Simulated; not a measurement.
# Br2Se4Cs4, r2SCAN0: a self-consistent calculation at fixed positions

Program: an electronic-structure code (development build), plane waves with its own PAW datasets. The cell is a known structure type with other elements put in, then strained and with its atoms displaced. It was generated, and needn't be a real material.

## Input

Lengths are in Å, energies in eV and positions fractional. Keys for the starting density, mixing and convergence are left out.

```yaml
crystal:
  lattice:
    - [-0.003049, -0.000785, 6.78144]
    - [7.719627, -0.003293, -0.003462]
    - [3.85823, 7.261786, -3.393292]
  atoms:
    - { symbol: Br, position: [0.249886, 0.994399, 0.001851] }
    - { symbol: Br, position: [0.756214, 0.997218, 0.013815] }
    - { symbol: Se, position: [0.900969, 0.26024, 0.825401] }
    - { symbol: Se, position: [0.105578, 0.730489, 0.189406] }
    - { symbol: Se, position: [0.606872, 0.070106, 0.196548] }
    - { symbol: Se, position: [0.405015, 0.912715, 0.816165] }
    - { symbol: Cs, position: [0.148989, 0.182864, 0.294904] }
    - { symbol: Cs, position: [0.853714, 0.801942, 0.701379] }
    - { symbol: Cs, position: [0.372997, 0.480344, 0.718856] }
    - { symbol: Cs, position: [0.648654, 0.529152, 0.283354] }
kpoints:
  mp_grid: { grid: [2, 2, 2], shift: [0, 0, 0] }
magnetization:
  spin_polarized: false
scf:
  occupations: { method: fermi_dirac }
hamiltonian:
  pseudopotentials: { kind: paw }
  xc: r2scan0
basis:
  ecutwfc: 500
```

## Result

The hybrid ran on the mesh above. Its free energy and density were then corrected to a 3×3×3 mesh, by adding the change that an r2SCAN run showed between the two meshes.

- Free energy: -50240.0241 eV per cell, -5024.0024 eV per atom (its zero depends on the PAW datasets)
- Valence electrons: 114
- k-points at the start of the run: 8
- Spin: not polarised

Electrons near each atom are the smooth valence density's integral over a sphere (radii in Å: Br 1.40, Se 1.40, Cs 1.40). The spheres may overlap, only waves up to 11 Å⁻¹ are summed, and the values aren't ionic charges.

| Atom | Electrons |
|---|---|
| Br 1 | 6.21 |
| Br 2 | 6.23 |
| Se 3 | 15.01 |
| Se 4 | 15.00 |
| Se 5 | 15.03 |
| Se 6 | 15.01 |
| Cs 7 | 6.69 |
| Cs 8 | 6.69 |
| Cs 9 | 6.69 |
| Cs 10 | 6.69 |

Long-wave Fourier components of the smooth valence density, as its integral over the cell times exp(-iG·r), in electrons:

| h k l | d, Å | Re | Im |
|---|---|---|---|
| 0 0 1 | 7.263 | 28.3 | -1.58 |
| 0 1 0 | 6.819 | 26.4 | 2.32 |
| 0 1 1 | 6.814 | 24.8 | -1.72 |
| 1 0 -1 | 6.145 | 0.33 | 0.94 |
| 1 0 0 | 6.144 | -0.54 | 0.84 |
| 1 -1 -1 | 5.097 | -3.52 | 1.01 |
| 1 1 0 | 5.093 | 2.91 | -0.93 |
| 1 -1 0 | 4.173 | -26.2 | 2.40 |
| 1 -1 -2 | 4.171 | 26.2 | 1.63 |
| 1 1 -1 | 4.171 | -24.1 | -2.65 |
| 1 1 1 | 4.168 | 28.6 | -0.85 |
| 0 1 -1 | 4.104 | 11.7 | 0.87 |
| 0 1 2 | 4.100 | 14.3 | -1.55 |
| 1 0 -2 | 3.941 | 1.95 | -0.18 |

This state isn't known to be the ground state.
